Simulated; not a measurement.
# F6Rb2Co, CAM-B3LYP: a self-consistent calculation at fixed positions

Program: an electronic-structure code (development build), plane waves with its own PAW datasets. The cell is strained, with displaced atoms. It was generated, and needn't be a real material.

## Input

Lengths are in Å, energies in eV and positions fractional. Keys for the starting density, mixing and convergence are left out.

```yaml
crystal:
  lattice:
    - [-0.030407, 4.242511, 4.149216]
    - [4.209801, -0.061657, 4.180467]
    - [4.194936, 4.258897, -0.046792]
  atoms:
    - { symbol: F, position: [0.803829, 0.201209, 0.202716] }
    - { symbol: F, position: [0.197664, 0.814605, 0.208892] }
    - { symbol: F, position: [0.165239, 0.809263, 0.820725] }
    - { symbol: F, position: [0.795678, 0.2023, 0.824254] }
    - { symbol: F, position: [0.205667, 0.185028, 0.81371] }
    - { symbol: F, position: [0.802943, 0.819679, 0.205527] }
    - { symbol: Rb, position: [0.257991, 0.277942, 0.220544] }
    - { symbol: Rb, position: [0.744804, 0.742799, 0.73949] }
    - { symbol: Co, position: [0.975381, 0.003197, 0.001094] }
kpoints:
  mp_grid: { grid: [2, 2, 2], shift: [0, 0, 0] }
magnetization:
  spin_polarized: false
scf:
  occupations: { method: fermi_dirac, width: 0.0498 }
hamiltonian:
  pseudopotentials: { kind: paw }
  xc: cam_b3lyp
basis:
  ecutwfc: 420
```

## Result

The hybrid ran on the mesh above. Its free energy and density were then corrected to a 4×4×4 mesh, by adding the change that a BLYP run showed between the two meshes.

- Free energy: -16560.0403 eV per cell, -1840.0045 eV per atom (its zero depends on the PAW datasets)
- Valence electrons: 77
- k-points at the start of the run: 8
- Spin: not polarised

Electrons near each atom are the smooth valence density's integral over a sphere (radii in Å: F 0.96, Rb 1.40, Co 1.39). The spheres may overlap, only waves up to 11 Å⁻¹ are summed, and the values aren't ionic charges.

| Atom | Electrons |
|---|---|
| F 1 | 6.83 |
| F 2 | 6.74 |
| F 3 | 6.92 |
| F 4 | 6.96 |
| F 5 | 6.79 |
| F 6 | 7.00 |
| Rb 7 | 7.45 |
| Rb 8 | 7.45 |
| Co 9 | 22.75 |

Long-wave Fourier components of the smooth valence density, as its integral over the cell times exp(-iG·r), in electrons:

| h k l | d, Å | Re | Im |
|---|---|---|---|
| 0 1 0 | 4.924 | 27.2 | -0.69 |
| 0 0 1 | 4.901 | 28.8 | -1.17 |
| 1 0 0 | 4.876 | 27.0 | 2.58 |
| 1 1 1 | 4.830 | 27.9 | 0.57 |
| 1 0 1 | 4.281 | 17.5 | 0.69 |
| 0 1 1 | 4.217 | 17.7 | -2.97 |
| 1 1 0 | 4.188 | 18.1 | 3.47 |
| 0 1 -1 | 3.022 | 15.1 | -2.09 |
| 1 -1 0 | 3.021 | 14.8 | 0.78 |
| 1 1 2 | 2.988 | 14.0 | 3.92 |
| 1 0 -1 | 2.977 | 14.8 | 0.61 |
| 2 1 1 | 2.966 | 13.4 | 6.79 |
| 1 2 1 | 2.966 | 14.4 | 0.37 |
| 1 -1 1 | 2.593 | 11.8 | 2.26 |

This state isn't known to be the ground state.
